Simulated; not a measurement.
# Ca2Si4O10, PBE: a self-consistent calculation at fixed positions

Program: an electronic-structure code (development build), plane waves with its own PAW datasets. The cell is a crystal's, with a point defect. It was generated, and needn't be a real material.

## Input

Lengths are in Å, energies in eV and positions fractional. Keys for the starting density, mixing and convergence are left out.

```yaml
crystal:
  lattice:
    - [-6.525983, 0.040797, -0.013679]
    - [-1.212338, -4.207202, 2.911763]
    - [-1.264663, 4.235602, 2.930245]
  atoms:
    - { symbol: Ca, position: [0.750249, 0.825431, 0.671968] }
    - { symbol: Ca, position: [0.253171, 0.162487, 0.33189] }
    - { symbol: Si, position: [0.50114, 0.499587, 0.994086] }
    - { symbol: Si, position: [0.994194, 0.498034, 0.007895] }
    - { symbol: O, position: [0.250444, 0.815617, 0.690985] }
    - { symbol: Si, position: [0.755042, 0.192569, 0.30834] }
    - { symbol: Si, position: [0.245998, 0.445989, 0.0613] }
    - { symbol: O, position: [0.744083, 0.555979, 0.944182] }
    - { symbol: O, position: [0.08647, 0.129007, 0.771284] }
    - { symbol: O, position: [0.420413, 0.732198, 0.365192] }
    - { symbol: O, position: [0.919618, 0.866479, 0.236843] }
    - { symbol: O, position: [0.597808, 0.257085, 0.621677] }
    - { symbol: O, position: [0.599403, 0.204761, 0.1067] }
    - { symbol: O, position: [0.897028, 0.394214, 0.301339] }
    - { symbol: O, position: [0.405245, 0.785574, 0.896439] }
    - { symbol: O, position: [0.107574, 0.599824, 0.703911] }
kpoints:
  mp_grid: { grid: [3, 4, 4], shift: [0.5, 0.5, 0.0] }
magnetization:
  spin_polarized: false
scf:
  occupations: { method: fermi_dirac }
  lower_state_search: "off"
hamiltonian:
  pseudopotentials: { kind: paw }
  xc: pbe
basis:
  ecutwfc: 420
```

## Result

- Free energy: -11839.1188 eV per cell, -739.9449 eV per atom (its zero depends on the PAW datasets)
- Energy extrapolated to zero smearing: -11839.0272 eV per cell
- Valence electrons: 96
- k-points at the start of the run: 24
- Spin: not polarised

Electrons near each atom are the smooth valence density's integral over a sphere (radii in Å: Ca 1.40, Si 1.40, O 0.95). The spheres may overlap, only waves up to 11 Å⁻¹ are summed, and the values aren't ionic charges.

| Atom | Electrons |
|---|---|
| Ca 1 | 8.65 |
| Ca 2 | 8.81 |
| Si 3 | 6.58 |
| Si 4 | 6.21 |
| O 5 | 5.44 |
| Si 6 | 7.30 |
| Si 7 | 4.75 |
| O 8 | 5.97 |
| O 9 | 5.65 |
| O 10 | 5.62 |
| O 11 | 5.86 |
| O 12 | 5.90 |
| O 13 | 5.92 |
| O 14 | 6.01 |
| O 15 | 5.73 |
| O 16 | 5.66 |

Long-wave Fourier components of the smooth valence density, as its integral over the cell times exp(-iG·r), in electrons:

| h k l | d, Å | Re | Im |
|---|---|---|---|
| 1 0 0 | 6.013 | -0.43 | 0.52 |
| 0 0 1 | 4.817 | 1.05 | 3.19 |
| 0 1 0 | 4.797 | -1.25 | 3.79 |
| 1 0 1 | 4.551 | -0.23 | 3.46 |
| 1 1 0 | 4.499 | 0.65 | -4.70 |
| 0 1 -1 | 4.221 | 5.70 | 0.58 |
| 1 -1 1 | 3.471 | -1.82 | -3.63 |
| 1 1 -1 | 3.439 | 1.76 | -4.63 |
| 1 -1 0 | 3.282 | -4.17 | -3.98 |
| 1 0 -1 | 3.275 | -4.22 | 3.54 |
| 1 1 1 | 3.155 | 0.40 | -0.22 |
| 2 0 1 | 3.032 | 20.6 | -5.67 |
| 2 0 0 | 3.007 | -6.38 | -0.78 |
| 2 1 0 | 3.006 | -18.9 | -3.13 |

This state isn't known to be the ground state.
